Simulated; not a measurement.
# TeNi3O6, r2SCAN: a self-consistent calculation at fixed positions

Program: an electronic-structure code (development build), plane waves with its own PAW datasets. The cell matches entry 1538359 of the Crystallography Open Database, at 1.035 times its volume per atom.

## Input

Lengths are in Å, energies in eV and positions fractional. Keys for the starting density, mixing and convergence are left out.

```yaml
crystal:
  lattice:
    - [5.162085, 0.0, 0.0]
    - [-2.581043, 4.4705, 0.0]
    - [-2.581043, 1.490167, 4.638088]
  atoms:
    - { symbol: Te, position: [0.148, 0.852, 0.444] }
    - { symbol: Ni, position: [0.648, 0.352, 0.944] }
    - { symbol: Ni, position: [0.352, 0.648, 0.056] }
    - { symbol: O, position: [0.444, 0.25, 0.25] }
    - { symbol: O, position: [0.75, 0.944, 0.25] }
    - { symbol: O, position: [0.056, 0.556, 0.25] }
    - { symbol: Ni, position: [0.852, 0.148, 0.556] }
    - { symbol: O, position: [0.556, 0.75, 0.75] }
    - { symbol: O, position: [0.25, 0.056, 0.75] }
    - { symbol: O, position: [0.944, 0.444, 0.75] }
kpoints:
  mp_grid: { grid: [4, 4, 4], shift: [0.0, 0.0, 0.0] }
magnetization:
  spin_polarized: false
scf:
  occupations: { method: fermi_dirac }
  lower_state_search: "off"
hamiltonian:
  pseudopotentials: { kind: paw }
  xc: r2scan
basis:
  ecutwfc: 500
```

## Result

- Free energy: -27934.4781 eV per cell, -2793.4478 eV per atom (its zero depends on the PAW datasets)
- Energy extrapolated to zero smearing: -27934.3294 eV per cell
- Valence electrons: 106
- k-points at the start of the run: 14
- Spin: not polarised

Electrons near each atom are the smooth valence density's integral over a sphere (radii in Å: Te 1.40, Ni 1.38, O 0.95). The spheres may overlap, only waves up to 11 Å⁻¹ are summed, and the values aren't ionic charges.

| Atom | Electrons |
|---|---|
| Te 1 | 14.48 |
| Ni 2 | 17.68 |
| Ni 3 | 17.79 |
| O 4 | 5.70 |
| O 5 | 5.70 |
| O 6 | 5.70 |
| Ni 7 | 17.78 |
| O 8 | 5.66 |
| O 9 | 5.66 |
| O 10 | 5.66 |

Long-wave Fourier components of the smooth valence density, as its integral over the cell times exp(-iG·r), in electrons:

| h k l | d, Å | Re | Im |
|---|---|---|---|
| 0 0 1 | 4.638 | 3.35 | 1.31 |
| 0 1 0 | 4.256 | -2.26 | -3.00 |
| 1 0 0 | 4.256 | -2.26 | 3.00 |
| 1 -1 -1 | 4.256 | -2.26 | -3.00 |
| 0 1 1 | 3.761 | -18.7 | 3.84 |
| 1 0 -1 | 3.761 | -18.7 | -3.84 |
| 1 -1 0 | 3.761 | -18.7 | 3.84 |
| 0 1 -1 | 2.745 | -36.9 | 2.43 |
| 1 0 1 | 2.745 | -36.9 | -2.43 |
| 1 -1 -2 | 2.745 | -36.9 | 2.43 |
| 1 1 0 | 2.581 | 34.0 | 0.06 |
| 1 -2 -1 | 2.581 | 34.0 | 0.06 |
| 2 -1 -1 | 2.581 | 34.0 | -0.06 |
| 0 1 2 | 2.362 | 0.27 | -4.49 |

This state isn't known to be the ground state.
